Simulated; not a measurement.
# O2, r2SCAN: a self-consistent calculation at fixed positions

Program: an electronic-structure code (development build), plane waves with its own PAW datasets. The system is an isolated atom, molecule or cluster in a periodic box.

## Input

Lengths are in Å, energies in eV and positions fractional. Keys for the starting density, mixing and convergence are left out.

```yaml
crystal:
  lattice:
    - [8.710298, 0.0, 0.0]
    - [0.0, 12.28668, 0.0]
    - [0.0, 0.0, 10.996048]
  atoms:
    - { symbol: O, position: [0.26522, 0.343663, 0.806909] }
    - { symbol: O, position: [0.309059, 0.319377, 0.665426] }
kpoints:
  mp_grid: { grid: [1, 1, 1], shift: [0.0, 0.0, 0.0] }
magnetization:
  spin_polarized: false
scf:
  occupations: { method: gaussian, width: 0.2129 }
  lower_state_search: "off"
hamiltonian:
  pseudopotentials: { kind: paw }
  xc: r2scan
basis:
  ecutwfc: 500
```

## Result

- Free energy: -1127.6058 eV per cell, -563.8029 eV per atom (its zero depends on the PAW datasets)
- Energy extrapolated to zero smearing: -1127.4857 eV per cell
- Valence electrons: 12
- k-points at the start of the run: 1
- Spin: not polarised

Electrons near each atom are the smooth valence density's integral over a sphere (radii in Å: O 0.95). The spheres may overlap, only waves up to 11 Å⁻¹ are summed, and the values aren't ionic charges.

| Atom | Electrons |
|---|---|
| O 1 | 5.16 |
| O 2 | 5.16 |

Long-wave Fourier components of the smooth valence density, as its integral over the cell times exp(-iG·r), in electrons:

| h k l | d, Å | Re | Im |
|---|---|---|---|
| 0 1 0 | 12.287 | -5.73 | -10.2 |
| 0 0 1 | 10.996 | -0.92 | 10.5 |
| 1 0 0 | 8.710 | -2.62 | -11.0 |
| 0 1 1 | 8.194 | 9.02 | -4.09 |
| 0 1 -1 | 8.194 | -8.79 | 6.00 |
| 1 1 0 | 7.106 | -8.21 | 7.57 |
| 1 -1 0 | 7.106 | 10.5 | 3.01 |
| 1 0 1 | 6.828 | 10.5 | -1.55 |
| 1 0 -1 | 6.828 | -8.85 | 2.94 |
| 0 2 0 | 6.143 | -5.62 | 9.23 |
| 1 1 1 | 5.968 | -6.18 | -7.99 |
| 1 1 -1 | 5.968 | 7.06 | 6.42 |
| 1 -1 1 | 5.968 | -3.79 | 9.89 |
| 1 -1 -1 | 5.968 | 1.65 | -8.48 |

This state isn't known to be the ground state.
